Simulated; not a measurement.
# S2Ir6, LDA: a self-consistent calculation at fixed positions

Program: an electronic-structure code (development build), plane waves with its own PAW datasets. The cell is a known structure type with other elements put in, then strained and with its atoms displaced. It was generated, and needn't be a real material.

## Input

Lengths are in Å, energies in eV and positions fractional. Keys for the starting density, mixing and convergence are left out.

```yaml
crystal:
  lattice:
    - [3.424294, 0.057167, -0.020894]
    - [1.543401, -10.201124, 0.109057]
    - [0.020904, 0.040505, -3.427535]
  atoms:
    - { symbol: S, position: [0.174867, 0.654881, 0.728155] }
    - { symbol: S, position: [0.857765, 0.341614, 0.244219] }
    - { symbol: Ir, position: [0.293294, 0.410046, 0.74051] }
    - { symbol: Ir, position: [0.684068, 0.586327, 0.24025] }
    - { symbol: Ir, position: [0.423991, 0.141949, 0.239591] }
    - { symbol: Ir, position: [0.563622, 0.853429, 0.751904] }
    - { symbol: Ir, position: [0.080521, 0.851848, 0.285761] }
    - { symbol: Ir, position: [0.97205, 0.142237, 0.735922] }
kpoints:
  mp_grid: { grid: [5, 2, 5], shift: [0.5, 0.0, 0.0] }
magnetization:
  spin_polarized: false
scf:
  occupations: { method: fermi_dirac }
  lower_state_search: "off"
hamiltonian:
  pseudopotentials: { kind: paw }
  xc: lda
basis:
  ecutwfc: 420
```

## Result

- Free energy: -71709.4230 eV per cell, -8963.6779 eV per atom (its zero depends on the PAW datasets)
- Energy extrapolated to zero smearing: -71709.2648 eV per cell
- Valence electrons: 114
- k-points at the start of the run: 26
- Spin: not polarised

Electrons near each atom are the smooth valence density's integral over a sphere (radii in Å: S 1.32, Ir 1.40). The spheres may overlap, only waves up to 11 Å⁻¹ are summed, and the values aren't ionic charges.

| Atom | Electrons |
|---|---|
| S 1 | 5.62 |
| S 2 | 5.60 |
| Ir 3 | 15.99 |
| Ir 4 | 15.98 |
| Ir 5 | 16.43 |
| Ir 6 | 16.41 |
| Ir 7 | 16.42 |
| Ir 8 | 16.43 |

Long-wave Fourier components of the smooth valence density, as its integral over the cell times exp(-iG·r), in electrons:

| h k l | d, Å | Re | Im |
|---|---|---|---|
| 0 1 0 | 10.223 | 6.08 | 0.28 |
| 0 2 0 | 5.112 | -4.53 | -0.24 |
| 0 0 1 | 3.427 | -2.93 | 0.24 |
| 0 3 0 | 3.408 | -32.5 | -1.75 |
| 1 0 0 | 3.394 | -3.64 | -5.12 |
| 1 1 0 | 3.358 | -3.54 | -4.37 |
| 0 1 -1 | 3.272 | -7.77 | -1.69 |
| 0 1 1 | 3.227 | 5.00 | -1.05 |
| 1 -1 0 | 3.100 | 12.5 | 0.29 |
| 1 2 0 | 3.019 | 6.62 | 1.23 |
| 0 2 -1 | 2.877 | 13.8 | -2.18 |
| 0 2 1 | 2.816 | -12.1 | -2.54 |
| 1 -2 0 | 2.668 | -13.7 | 0.95 |
| 1 3 0 | 2.583 | -15.1 | 0.36 |

This state isn't known to be the ground state.
